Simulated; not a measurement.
# CsTa3F10Ca2, PBE: a self-consistent calculation at fixed positions

Program: an electronic-structure code (development build), plane waves with its own PAW datasets. The cell is a known structure type with other elements put in, then strained and with its atoms displaced. It was generated, and needn't be a real material.

## Input

Lengths are in Å, energies in eV and positions fractional. Keys for the starting density, mixing and convergence are left out.

```yaml
crystal:
  lattice:
    - [3.975371, -0.072225, -0.011443]
    - [-0.072225, 4.179332, 0.028119]
    - [-0.04515, 0.110952, 16.307816]
  atoms:
    - { symbol: Cs, position: [0.504721, 0.482488, 0.499529] }
    - { symbol: Ta, position: [0.014303, 0.989023, 0.002384] }
    - { symbol: Ta, position: [0.98404, 0.00942, 0.278988] }
    - { symbol: Ta, position: [0.009472, 0.017426, 0.721751] }
    - { symbol: F, position: [0.003282, 0.489435, 0.255246] }
    - { symbol: F, position: [0.505363, 0.000832, 0.256774] }
    - { symbol: F, position: [0.011251, 0.498001, 0.743644] }
    - { symbol: F, position: [0.498978, 0.989294, 0.747499] }
    - { symbol: F, position: [0.006841, 0.011094, 0.128142] }
    - { symbol: F, position: [0.994567, 0.000733, 0.875538] }
    - { symbol: F, position: [0.996108, 0.003589, 0.387538] }
    - { symbol: F, position: [0.995285, 0.016015, 0.6085] }
    - { symbol: Ca, position: [0.500958, 0.521954, 0.144387] }
    - { symbol: Ca, position: [0.493459, 0.512133, 0.851649] }
    - { symbol: F, position: [0.003885, 0.502657, 0.002552] }
    - { symbol: F, position: [0.5016, 0.993938, 0.002088] }
kpoints:
  mp_grid: { grid: [5, 4, 2], shift: [0.5, 0.5, 0.5] }
magnetization:
  spin_polarized: false
scf:
  occupations: { method: fermi_dirac }
  lower_state_search: "off"
hamiltonian:
  pseudopotentials: { kind: paw }
  xc: pbe
basis:
  ecutwfc: 420
```

## Result

- Free energy: -47184.6330 eV per cell, -2949.0396 eV per atom (its zero depends on the PAW datasets)
- Energy extrapolated to zero smearing: -47184.3391 eV per cell
- Valence electrons: 138
- k-points at the start of the run: 20
- Spin: not polarised

Electrons near each atom are the smooth valence density's integral over a sphere (radii in Å: Cs 1.40, Ta 1.40, F 0.96, Ca 1.40). The spheres may overlap, only waves up to 11 Å⁻¹ are summed, and the values aren't ionic charges.

| Atom | Electrons |
|---|---|
| Cs 1 | 6.68 |
| Ta 2 | 11.76 |
| Ta 3 | 12.01 |
| Ta 4 | 11.75 |
| F 5 | 6.75 |
| F 6 | 6.81 |
| F 7 | 6.76 |
| F 8 | 6.80 |
| F 9 | 6.72 |
| F 10 | 6.71 |
| F 11 | 6.83 |
| F 12 | 6.77 |
| Ca 13 | 8.40 |
| Ca 14 | 8.39 |
| F 15 | 6.75 |
| F 16 | 6.81 |

Long-wave Fourier components of the smooth valence density, as its integral over the cell times exp(-iG·r), in electrons:

| h k l | d, Å | Re | Im |
|---|---|---|---|
| 0 0 1 | 16.306 | 23.3 | -0.49 |
| 0 0 2 | 8.153 | -18.6 | -0.40 |
| 0 0 3 | 5.436 | 12.5 | -1.14 |
| 0 1 0 | 4.177 | 32.0 | -0.86 |
| 0 0 4 | 4.077 | 27.2 | -2.41 |
| 0 1 1 | 4.059 | 1.28 | 2.44 |
| 0 1 -1 | 4.033 | 1.17 | 3.38 |
| 1 0 0 | 3.974 | 31.6 | -0.73 |
| 1 0 -1 | 3.865 | -0.90 | -1.06 |
| 1 0 1 | 3.856 | 2.58 | -1.85 |
| 0 1 2 | 3.738 | -6.20 | 1.65 |
| 0 1 -2 | 3.697 | -5.13 | 0.89 |
| 1 0 -2 | 3.579 | -4.78 | 0.03 |
| 1 0 2 | 3.564 | -6.09 | -0.94 |

This state isn't known to be the ground state.
